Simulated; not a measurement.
# K2Sn2Sb2, PBE: a self-consistent calculation at fixed positions

Program: an electronic-structure code (development build), plane waves with its own PAW datasets. The cell is a known structure type with other elements put in, at an estimated volume, with no exact symmetry. It was generated, and needn't be a real material.

## Input

Lengths are in Å, energies in eV and positions fractional. Keys for the starting density, mixing and convergence are left out.

```yaml
crystal:
  lattice:
    - [2.04394856, 3.61331053, -0.02487429]
    - [-2.10643955, 3.64938948, -0.00795399]
    - [-0.05111415, -0.05725628, 12.61023034]
  atoms:
    - { symbol: K, position: [0.23161, 0.456765, 0.712289] }
    - { symbol: K, position: [0.647658, 0.678061, 0.210751] }
    - { symbol: Sn, position: [0.072626, 0.974815, 0.005095] }
    - { symbol: Sn, position: [0.023702, 0.991674, 0.503391] }
    - { symbol: Sb, position: [0.363743, 0.302556, 0.380945] }
    - { symbol: Sb, position: [0.659676, 0.706254, 0.893637] }
kpoints:
  mp_grid: { grid: [5, 5, 2], shift: [0.5, 0.5, 0.5] }
magnetization:
  spin_polarized: false
scf:
  occupations: { method: fermi_dirac }
  lower_state_search: "off"
hamiltonian:
  pseudopotentials: { kind: paw }
  xc: pbe
basis:
  ecutwfc: 420
```

## Result

- Free energy: -28093.8282 eV per cell, -4682.3047 eV per atom (its zero depends on the PAW datasets)
- Energy extrapolated to zero smearing: -28093.8265 eV per cell
- Valence electrons: 76
- k-points at the start of the run: 25
- Spin: not polarised

Electrons near each atom are the smooth valence density's integral over a sphere (radii in Å: K 1.40, Sn 1.40, Sb 1.40). The spheres may overlap, only waves up to 11 Å⁻¹ are summed, and the values aren't ionic charges.

| Atom | Electrons |
|---|---|
| K 1 | 7.89 |
| K 2 | 7.90 |
| Sn 3 | 12.37 |
| Sn 4 | 12.27 |
| Sb 5 | 13.23 |
| Sb 6 | 13.31 |

Long-wave Fourier components of the smooth valence density, as its integral over the cell times exp(-iG·r), in electrons:

| h k l | d, Å | Re | Im |
|---|---|---|---|
| 0 0 1 | 12.610 | 0.82 | -1.01 |
| 0 0 2 | 6.305 | 14.8 | 17.4 |
| 0 0 3 | 4.203 | 2.06 | 0.93 |
| 1 1 0 | 3.631 | 1.59 | -2.27 |
| 0 1 0 | 3.630 | 4.51 | 5.85 |
| 1 0 0 | 3.576 | 2.77 | -5.72 |
| 1 1 -1 | 3.498 | -2.50 | -16.2 |
| 0 1 1 | 3.491 | -5.14 | 14.6 |
| 0 1 -1 | 3.486 | 6.79 | 19.6 |
| 1 1 1 | 3.481 | -1.59 | -16.9 |
| 1 0 -1 | 3.451 | -0.61 | 6.94 |
| 1 0 1 | 3.430 | -1.81 | 16.8 |
| 1 1 -2 | 3.159 | 20.2 | 5.08 |
| 0 0 4 | 3.152 | 5.32 | 12.2 |

This state isn't known to be the ground state.
